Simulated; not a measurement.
# Co8Ga, a composed functional: a self-consistent calculation at fixed positions

Program: an electronic-structure code (development build), plane waves with its own PAW datasets. The system is an isolated atom, molecule or cluster in a periodic box.

## Input

Lengths are in Å, energies in eV and positions fractional. Keys for the starting density, mixing and convergence are left out.

```yaml
crystal:
  lattice:
    - [14.117227, 0.0, 0.0]
    - [0.0, 14.092192, 0.0]
    - [0.0, 0.0, 14.531588]
  atoms:
    - { symbol: Co, position: [0.373688037, 0.577604238, 0.594560421] }
    - { symbol: Co, position: [0.583761263, 0.3809986, 0.593338435] }
    - { symbol: Co, position: [0.611661503, 0.625648083, 0.456649009] }
    - { symbol: Co, position: [0.565293946, 0.569319272, 0.636967479] }
    - { symbol: Co, position: [0.438091848, 0.430359141, 0.363032521] }
    - { symbol: Co, position: [0.386744307, 0.374351917, 0.552782423] }
    - { symbol: Co, position: [0.423357654, 0.619165182, 0.413263464] }
    - { symbol: Co, position: [0.626311963, 0.430953383, 0.417977511] }
    - { symbol: Ga, position: [0.499873705, 0.501123608, 0.501331514] }
kpoints:
  mp_grid: { grid: [1, 1, 1], shift: [0.0, 0.0, 0.0] }
magnetization:
  spin_polarized: false
scf:
  occupations: { method: fermi_dirac, width: 0.0192 }
  lower_state_search: "off"
hamiltonian:
  pseudopotentials: { kind: paw }
  xc: { exchange: { rpw86: 0.26, rpbe: 0.74 }, correlation: vwn5 }
total_charge: 1
basis:
  ecutwfc: 420
```

## Result

- Free energy: -45134.3380 eV per cell, -5014.9264 eV per atom (its zero depends on the PAW datasets)
- Energy extrapolated to zero smearing: -45134.2846 eV per cell
- Valence electrons: 148
- k-points at the start of the run: 1
- Spin: not polarised

Electrons near each atom are the smooth valence density's integral over a sphere (radii in Å: Co 1.39, Ga 1.40). The spheres may overlap, only waves up to 11 Å⁻¹ are summed, and the values aren't ionic charges.

| Atom | Electrons |
|---|---|
| Co 1 | 15.98 |
| Co 2 | 16.02 |
| Co 3 | 16.01 |
| Co 4 | 16.05 |
| Co 5 | 16.01 |
| Co 6 | 15.95 |
| Co 7 | 16.06 |
| Co 8 | 16.06 |
| Ga 9 | 12.47 |

Long-wave Fourier components of the smooth valence density, as its integral over the cell times exp(-iG·r), in electrons:

| h k l | d, Å | Re | Im |
|---|---|---|---|
| 0 0 1 | 14.532 | -123 | 2.74 |
| 1 0 0 | 14.117 | -121 | 0.85 |
| 0 1 0 | 14.092 | -120 | 0.88 |
| 1 0 1 | 10.126 | 100 | -2.89 |
| 1 0 -1 | 10.126 | 99.4 | 0.64 |
| 0 1 1 | 10.117 | 99.9 | -2.88 |
| 0 1 -1 | 10.117 | 98.6 | 1.07 |
| 1 1 0 | 9.973 | 99.8 | -1.85 |
| 1 -1 0 | 9.973 | 98.5 | -0.07 |
| 1 1 1 | 8.223 | -82.4 | 3.86 |
| 1 1 -1 | 8.223 | -80.2 | 0.34 |
| 1 -1 1 | 8.223 | -81.2 | 0.99 |
| 1 -1 -1 | 8.223 | -81.5 | -0.54 |
| 0 0 2 | 7.266 | 61.7 | -3.44 |

This state isn't known to be the ground state.
